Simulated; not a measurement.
# Sb2O6Si2, r2SCAN with spin-orbit coupling: a self-consistent calculation at fixed positions

Program: an electronic-structure code (development build), plane waves with its own PAW datasets. The cell is a known structure type with other elements put in, at an estimated volume. It was generated, and needn't be a real material.

## Input

Lengths are in Å, energies in eV and positions fractional. Keys for the starting density, mixing and convergence are left out.

```yaml
crystal:
  lattice:
    - [2.641824, 4.575768, 0.0]
    - [-2.641824, 4.575768, 0.0]
    - [0.0, -3.050512, 4.388198]
  atoms:
    - { symbol: Sb, position: [0.0, 0.0, 0.0] }
    - { symbol: Sb, position: [0.5, 0.5, 0.5] }
    - { symbol: O, position: [0.4907, 0.4354, 0.8743] }
    - { symbol: O, position: [0.9482, 0.4907, 0.8743] }
    - { symbol: O, position: [0.4354, 0.9482, 0.8743] }
    - { symbol: O, position: [0.4482, 0.9354, 0.3743] }
    - { symbol: O, position: [0.9354, 0.9907, 0.3743] }
    - { symbol: O, position: [0.9907, 0.4482, 0.3743] }
    - { symbol: Si, position: [0.2222, 0.2222, 0.6666] }
    - { symbol: Si, position: [0.7222, 0.7222, 0.1666] }
kpoints:
  mp_grid: { grid: [4, 4, 4], shift: [0.0, 0.0, 0.0] }
magnetization:
  noncollinear: true
  spin_orbit: true
scf:
  occupations: { method: fermi_dirac }
hamiltonian:
  pseudopotentials: { kind: paw_fr }
  xc: r2scan
basis:
  ecutwfc: 500
```

## Result

- Free energy: -17663.3672 eV per cell, -1766.3367 eV per atom (its zero depends on the PAW datasets)
- Energy extrapolated to zero smearing: -17663.3285 eV per cell
- Valence electrons: 74
- k-points at the start of the run: 13
- Spin: spinor wavefunctions, with every site's spin moment under 0.01 μB

Electrons near each atom are the smooth valence density's integral over a sphere (radii in Å: Sb 1.40, O 0.95, Si 1.40). The spheres may overlap, only waves up to 11 Å⁻¹ are summed, and the values aren't ionic charges.

| Atom | Electrons |
|---|---|
| Sb 1 | 13.06 |
| Sb 2 | 13.06 |
| O 3 | 5.82 |
| O 4 | 5.82 |
| O 5 | 5.82 |
| O 6 | 5.82 |
| O 7 | 5.82 |
| O 8 | 5.82 |
| Si 9 | 4.92 |
| Si 10 | 4.92 |

Long-wave Fourier components of the smooth valence density, as its integral over the cell times exp(-iG·r), in electrons:

| h k l | d, Å | Re | Im |
|---|---|---|---|
| 0 1 -1 | 3.757 | 10.0 | 6.80 |
| 1 0 -1 | 3.757 | 10.0 | 6.80 |
| 1 1 0 | 3.757 | 10.0 | -6.80 |
| 0 1 1 | 2.672 | 12.0 | -5.56 |
| 1 0 1 | 2.672 | 12.0 | -5.56 |
| 1 1 -2 | 2.672 | 12.0 | 5.56 |
| 1 -1 0 | 2.642 | 8.48 | 0.00 |
| 1 2 -1 | 2.642 | 8.48 | 0.00 |
| 2 1 -1 | 2.642 | 8.48 | 0.00 |
| 1 -1 1 | 2.263 | 3.46 | -3.40 |
| 1 -1 -1 | 2.263 | -3.46 | -3.40 |
| 1 2 0 | 2.263 | 3.46 | -3.40 |
| 1 2 -2 | 2.263 | -3.46 | -3.40 |
| 2 1 0 | 2.263 | -3.46 | 3.40 |

This state isn't known to be the ground state.
